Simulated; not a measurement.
# Cu2Ga2Se4, PBE +U: a self-consistent calculation at fixed positions

Program: an electronic-structure code (development build), plane waves with its own PAW datasets. The cell is strained, with displaced atoms. It was generated, and needn't be a real material.

## Input

Lengths are in Å, energies in eV and positions fractional. Keys for the starting density, mixing and convergence are left out.

```yaml
crystal:
  lattice:
    - [0.025726, 5.817322, 0.011805]
    - [5.535819, 0.025726, -0.042413]
    - [2.822384, 2.909942, -5.642364]
  atoms:
    - { symbol: Cu, position: [0.022678, 0.007095, 0.024675] }
    - { symbol: Cu, position: [0.816593, 0.242925, 0.434186] }
    - { symbol: Ga, position: [0.505324, 0.513909, 0.992445] }
    - { symbol: Ga, position: [0.29975, 0.822958, 0.43138] }
    - { symbol: Se, position: [0.348842, 0.388575, 0.762735] }
    - { symbol: Se, position: [0.65568, 0.162483, 0.181709] }
    - { symbol: Se, position: [0.882376, 0.897878, 0.683294] }
    - { symbol: Se, position: [0.118458, 0.638684, 0.270051] }
kpoints:
  mp_grid: { grid: [4, 4, 3], shift: [0.5, 0.5, 0.5] }
magnetization:
  spin_polarized: true
scf:
  occupations: { method: fermi_dirac }
hamiltonian:
  pseudopotentials: { kind: paw }
  xc: pbe
  hubbard:
    projectors: atomic
    sites: [{ species: Cu, l: d, u_eff: 2.4 }]
    double_counting: amf
basis:
  ecutwfc: 420
```

## Result

- Free energy: -42694.6778 eV per cell, -5336.8347 eV per atom (its zero depends on the PAW datasets)
- Energy extrapolated to zero smearing: -42694.6768 eV per cell
- Valence electrons: 128
- k-points at the start of the run: 24
- Spin: collinear, with every site's spin moment under 0.01 μB

Electrons near each atom are the smooth valence density's integral over a sphere (radii in Å: Cu 1.40, Ga 1.40, Se 1.40). The spheres may overlap, only waves up to 11 Å⁻¹ are summed, and the values aren't ionic charges.

| Atom | Electrons |
|---|---|
| Cu 1 | 18.68 |
| Cu 2 | 18.72 |
| Ga 3 | 12.15 |
| Ga 4 | 12.21 |
| Se 5 | 15.06 |
| Se 6 | 15.32 |
| Se 7 | 15.24 |
| Se 8 | 15.21 |

Long-wave Fourier components of the smooth valence density, as its integral over the cell times exp(-iG·r), in electrons:

| h k l | d, Å | Re | Im |
|---|---|---|---|
| 0 0 1 | 5.627 | 1.74 | -13.6 |
| 1 0 0 | 5.176 | 14.1 | 3.18 |
| 1 0 1 | 5.159 | -1.61 | -11.8 |
| 0 1 1 | 4.997 | -2.27 | -7.09 |
| 0 1 0 | 4.937 | 10.5 | -8.76 |
| 1 1 1 | 4.028 | -0.28 | -8.42 |
| 1 -1 0 | 3.992 | 1.42 | 6.94 |
| 1 1 2 | 3.288 | 53.1 | -42.1 |
| 1 -1 -1 | 3.277 | 41.8 | -56.9 |
| 1 1 0 | 3.263 | 51.6 | 28.7 |
| 1 -1 1 | 3.235 | 34.0 | 44.3 |
| 1 0 -1 | 3.159 | -9.71 | 0.05 |
| 1 0 2 | 3.147 | 16.1 | 3.52 |
| 0 1 2 | 3.127 | 14.8 | -19.9 |

This state isn't known to be the ground state.
